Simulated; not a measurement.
# F6H2, a composed functional: a self-consistent calculation at fixed positions

Program: an electronic-structure code (development build), plane waves with its own PAW datasets. The cell is a known structure type with other elements put in, then strained and with its atoms displaced. It was generated, and needn't be a real material.

## Input

Lengths are in Å, energies in eV and positions fractional. Keys for the starting density, mixing and convergence are left out.

```yaml
crystal:
  lattice:
    - [5.164334, 0.026604, 0.041324]
    - [-2.559127, 4.286435, -0.024669]
    - [-2.539905, 1.416068, 4.236274]
  atoms:
    - { symbol: F, position: [0.797086, 0.750546, 0.73814] }
    - { symbol: F, position: [0.24936, 0.313125, 0.753926] }
    - { symbol: F, position: [0.692452, 0.19149, 0.753787] }
    - { symbol: F, position: [0.20107, 0.251251, 0.257555] }
    - { symbol: F, position: [0.757158, 0.692555, 0.264998] }
    - { symbol: F, position: [0.303932, 0.801601, 0.255303] }
    - { symbol: H, position: [0.998332, 0.013275, 0.997734] }
    - { symbol: H, position: [0.510989, 0.508472, 0.507898] }
kpoints:
  mp_grid: { grid: [4, 5, 4], shift: [0.0, 0.0, 0.5] }
magnetization:
  spin_polarized: false
scf:
  occupations: { method: methfessel_paxton, width: 0.0221 }
  lower_state_search: "off"
hamiltonian:
  pseudopotentials: { kind: paw }
  xc:
    exchange: { pbe: { weight: 1.0, kappa: 1.295, mu: 0.2754 } }
    correlation: pbe
basis:
  ecutwfc: 420
```

## Result

- Free energy: -4906.2913 eV per cell, -613.2864 eV per atom (its zero depends on the PAW datasets)
- Energy extrapolated to zero smearing: -4906.2912 eV per cell
- Valence electrons: 44
- k-points at the start of the run: 40
- Spin: not polarised

Electrons near each atom are the smooth valence density's integral over a sphere (radii in Å: F 0.96, H 0.66). The spheres may overlap, only waves up to 11 Å⁻¹ are summed, and the values aren't ionic charges.

| Atom | Electrons |
|---|---|
| F 1 | 6.39 |
| F 2 | 6.38 |
| F 3 | 6.38 |
| F 4 | 6.38 |
| F 5 | 6.38 |
| F 6 | 6.37 |
| H 7 | 0.27 |
| H 8 | 0.28 |

Long-wave Fourier components of the smooth valence density, as its integral over the cell times exp(-iG·r), in electrons:

| h k l | d, Å | Re | Im |
|---|---|---|---|
| 0 0 1 | 4.258 | -1.23 | 0.06 |
| 1 0 0 | 4.217 | -0.26 | 0.02 |
| 1 -1 -1 | 4.147 | 0.03 | 0.28 |
| 0 1 0 | 4.077 | -0.40 | 0.15 |
| 1 -1 0 | 3.652 | 11.0 | 0.26 |
| 1 0 -1 | 3.628 | 11.0 | -0.12 |
| 0 1 1 | 3.563 | 11.0 | -1.09 |
| 1 0 1 | 2.610 | -8.31 | -0.84 |
| 2 -1 -1 | 2.582 | -9.84 | -0.56 |
| 1 -1 -2 | 2.568 | -7.65 | -0.42 |
| 0 1 -1 | 2.566 | -7.73 | -1.05 |
| 1 1 0 | 2.517 | -10.2 | 0.51 |
| 1 -2 -1 | 2.495 | -10.3 | 0.61 |
| 1 -1 1 | 2.224 | -1.51 | 0.33 |

This state isn't known to be the ground state.
